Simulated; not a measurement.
# W4Se4Mn2, r2SCAN with spin-orbit coupling: a self-consistent calculation at fixed positions

Program: an electronic-structure code (development build), plane waves with its own PAW datasets. The cell is a known structure type with other elements put in, at an estimated volume. It was generated, and needn't be a real material.

## Input

Lengths are in Å, energies in eV and positions fractional. Keys for the starting density, mixing and convergence are left out.

```yaml
crystal:
  lattice:
    - [0.0, 0.0, 5.622505]
    - [6.256346, 0.0, 0.0]
    - [3.128173, 5.759138, -2.811252]
  atoms:
    - { symbol: W, position: [0.14639, 0.19291, 0.29278] }
    - { symbol: W, position: [0.85361, 0.80709, 0.70722] }
    - { symbol: W, position: [0.35361, 0.48569, 0.70722] }
    - { symbol: W, position: [0.64639, 0.51431, 0.29278] }
    - { symbol: Se, position: [0.89408, 0.30419, 0.78816] }
    - { symbol: Se, position: [0.10592, 0.69581, 0.21184] }
    - { symbol: Se, position: [0.60592, 0.09235, 0.21184] }
    - { symbol: Se, position: [0.39408, 0.90765, 0.78816] }
    - { symbol: Mn, position: [0.25, 0.0, 0.0] }
    - { symbol: Mn, position: [0.75, 0.0, 0.0] }
kpoints:
  mp_grid: { grid: [4, 4, 3], shift: [0.0, 0.0, 0.0] }
magnetization:
  noncollinear: true
  spin_orbit: true
scf:
  occupations: { method: fermi_dirac }
hamiltonian:
  pseudopotentials: { kind: paw_fr }
  xc: r2scan
basis:
  ecutwfc: 500
```

## Result

- Free energy: -71181.8250 eV per cell, -7118.1825 eV per atom (its zero depends on the PAW datasets)
- Energy extrapolated to zero smearing: -71181.6298 eV per cell
- Valence electrons: 150
- k-points at the start of the run: 26
- Spin: spinor wavefunctions, with every site's spin moment under 0.01 μB

Electrons near each atom are the smooth valence density's integral over a sphere (radii in Å: W 1.40, Se 1.40, Mn 1.40). The spheres may overlap, only waves up to 11 Å⁻¹ are summed, and the values aren't ionic charges.

| Atom | Electrons |
|---|---|
| W 1 | 11.87 |
| W 2 | 11.87 |
| W 3 | 11.87 |
| W 4 | 11.87 |
| Se 5 | 15.32 |
| Se 6 | 15.32 |
| Se 7 | 15.32 |
| Se 8 | 15.32 |
| Mn 9 | 15.38 |
| Mn 10 | 15.38 |

Long-wave Fourier components of the smooth valence density, as its integral over the cell times exp(-iG·r), in electrons:

| h k l | d, Å | Re | Im |
|---|---|---|---|
| 0 0 1 | 5.759 | 28.1 | 0.00 |
| 0 1 0 | 5.498 | 26.1 | 0.00 |
| 0 1 1 | 5.498 | 26.1 | 0.00 |
| 1 1 1 | 3.384 | 16.0 | 0.00 |
| 1 1 -1 | 3.384 | -16.0 | 0.00 |
| 1 -1 0 | 3.384 | -16.0 | 0.00 |
| 1 -1 -2 | 3.384 | 16.0 | 0.00 |
| 0 1 2 | 3.272 | 31.7 | 0.00 |
| 0 1 -1 | 3.272 | 31.7 | 0.00 |
| 0 2 1 | 3.128 | -26.8 | 0.00 |
| 0 0 2 | 2.880 | -40.9 | 0.00 |
| 2 0 -1 | 2.811 | 47.8 | 0.00 |
| 0 2 0 | 2.749 | 15.0 | 0.00 |
| 0 2 2 | 2.749 | 15.0 | 0.00 |

A later search on this cell and these settings reached a state 148 meV per atom lower, so the state above isn't the ground state.
